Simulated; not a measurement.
# P2SmNi2, r2SCAN: a self-consistent calculation at fixed positions

Program: an electronic-structure code (development build), plane waves with its own PAW datasets. The cell is a known structure type with other elements put in, at an estimated volume. It was generated, and needn't be a real material.

## Input

Lengths are in Å, energies in eV and positions fractional. Keys for the starting density, mixing and convergence are left out.

```yaml
crystal:
  lattice:
    - [0.0, 4.00049, 0.0]
    - [4.00049, 0.0, 0.0]
    - [2.000245, 2.000245, -4.808176]
  atoms:
    - { symbol: P, position: [0.376, 0.376, 0.248] }
    - { symbol: P, position: [0.624, 0.624, 0.752] }
    - { symbol: Sm, position: [0.0, 0.0, 0.0] }
    - { symbol: Ni, position: [0.75, 0.25, 0.5] }
    - { symbol: Ni, position: [0.25, 0.75, 0.5] }
kpoints:
  mp_grid: { grid: [5, 5, 4], shift: [0.5, 0.5, 0.5] }
magnetization:
  spin_polarized: false
scf:
  occupations: { method: fermi_dirac, width: 0.1412 }
hamiltonian:
  pseudopotentials: { kind: paw }
  xc: r2scan
basis:
  ecutwfc: 500
```

## Result

- Free energy: -21467.2950 eV per cell, -4293.4590 eV per atom (its zero depends on the PAW datasets)
- Energy extrapolated to zero smearing: -21467.1123 eV per cell
- Valence electrons: 62
- k-points at the start of the run: 50 (the crystal's symmetry wasn't imposed)
- Spin: not polarised

Electrons near each atom are the smooth valence density's integral over a sphere (radii in Å: P 1.39, Sm 1.40, Ni 1.38). The spheres may overlap, only waves up to 11 Å⁻¹ are summed, and the values aren't ionic charges.

| Atom | Electrons |
|---|---|
| P 1 | 4.84 |
| P 2 | 4.84 |
| Sm 3 | 13.76 |
| Ni 4 | 17.88 |
| Ni 5 | 17.88 |

Long-wave Fourier components of the smooth valence density, as its integral over the cell times exp(-iG·r), in electrons:

| h k l | d, Å | Re | Im |
|---|---|---|---|
| 0 0 1 | 4.808 | -19.8 | 0.00 |
| 0 1 0 | 3.694 | 6.72 | 0.00 |
| 0 1 1 | 3.694 | 6.72 | 0.00 |
| 1 0 0 | 3.694 | 6.72 | 0.00 |
| 1 0 1 | 3.694 | 6.73 | 0.00 |
| 1 1 1 | 2.829 | -15.4 | 0.00 |
| 1 -1 0 | 2.829 | -15.4 | 0.00 |
| 0 1 2 | 2.502 | 8.57 | 0.00 |
| 0 1 -1 | 2.502 | 8.57 | 0.00 |
| 1 0 2 | 2.502 | 8.58 | 0.00 |
| 1 0 -1 | 2.502 | 8.58 | 0.00 |
| 1 1 0 | 2.438 | 31.2 | 0.00 |
| 1 1 2 | 2.438 | 31.2 | 0.00 |
| 1 -1 1 | 2.438 | 31.2 | 0.00 |

This state isn't known to be the ground state.
